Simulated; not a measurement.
# WO3Cl4TeSr2, PBE: a self-consistent calculation at fixed positions

Program: an electronic-structure code (development build), plane waves with its own PAW datasets. The cell is a stack of two films. It was generated, and needn't be a real material.

## Input

Lengths are in Å, energies in eV and positions fractional. Keys for the starting density, mixing and convergence are left out.

```yaml
crystal:
  lattice:
    - [8.69927, -0.035602, -0.096329]
    - [0.459387, -4.083194, 0.092464]
    - [-0.083133, -0.185465, 7.269044]
  atoms:
    - { symbol: W, position: [0.263815, 0.468672, 0.159436] }
    - { symbol: O, position: [0.275622, 0.993062, 0.192528] }
    - { symbol: Cl, position: [0.333493, 0.486502, 0.471782] }
    - { symbol: Cl, position: [0.01606, 0.527432, 0.233264] }
    - { symbol: Cl, position: [0.697286, 0.059458, 0.455315] }
    - { symbol: Cl, position: [0.528859, 0.511763, 0.106683] }
    - { symbol: Te, position: [0.034332, 0.111756, 0.783163] }
    - { symbol: O, position: [0.453605, 0.886171, 0.699787] }
    - { symbol: O, position: [0.593904, 0.313822, 0.895607] }
    - { symbol: Sr, position: [0.353489, 0.484402, 0.804968] }
    - { symbol: Sr, position: [0.699255, 0.706027, 0.771391] }
kpoints:
  mp_grid: { grid: [2, 5, 3], shift: [0.5, 0.0, 0.0] }
magnetization:
  spin_polarized: false
scf:
  occupations: { method: fermi_dirac }
  lower_state_search: "off"
hamiltonian:
  pseudopotentials: { kind: paw }
  xc: pbe
basis:
  ecutwfc: 420
```

## Result

- Free energy: -30473.4110 eV per cell, -2770.3101 eV per atom (its zero depends on the PAW datasets)
- Energy extrapolated to zero smearing: -30473.2617 eV per cell
- Valence electrons: 96
- k-points at the start of the run: 15
- Spin: not polarised

Electrons near each atom are the smooth valence density's integral over a sphere (radii in Å: W 1.40, O 0.95, Cl 1.28, Te 1.40, Sr 1.40). The spheres may overlap, only waves up to 11 Å⁻¹ are summed, and the values aren't ionic charges.

| Atom | Electrons |
|---|---|
| W 1 | 12.58 |
| O 2 | 5.60 |
| Cl 3 | 6.30 |
| Cl 4 | 6.26 |
| Cl 5 | 6.16 |
| Cl 6 | 6.37 |
| Te 7 | 13.94 |
| O 8 | 5.58 |
| O 9 | 5.66 |
| Sr 10 | 8.63 |
| Sr 11 | 8.34 |

Long-wave Fourier components of the smooth valence density, as its integral over the cell times exp(-iG·r), in electrons:

| h k l | d, Å | Re | Im |
|---|---|---|---|
| 1 0 0 | 8.638 | -11.4 | -17.5 |
| 0 0 1 | 7.261 | 11.4 | 10.9 |
| 1 0 -1 | 5.637 | 11.7 | -4.93 |
| 1 0 1 | 5.483 | -13.6 | -7.79 |
| 2 0 0 | 4.319 | -1.21 | -2.69 |
| 0 1 0 | 4.077 | -10.7 | -6.12 |
| 1 1 0 | 3.866 | 6.97 | 4.23 |
| 2 0 -1 | 3.759 | 0.61 | -20.1 |
| 2 0 1 | 3.667 | 7.69 | 10.0 |
| 0 1 1 | 3.633 | -8.73 | 8.49 |
| 0 0 2 | 3.631 | -25.3 | -0.66 |
| 1 -1 0 | 3.531 | 14.2 | 16.1 |
| 0 1 -1 | 3.482 | -9.87 | -16.4 |
| 1 1 1 | 3.462 | 19.8 | 4.00 |

This state isn't known to be the ground state.
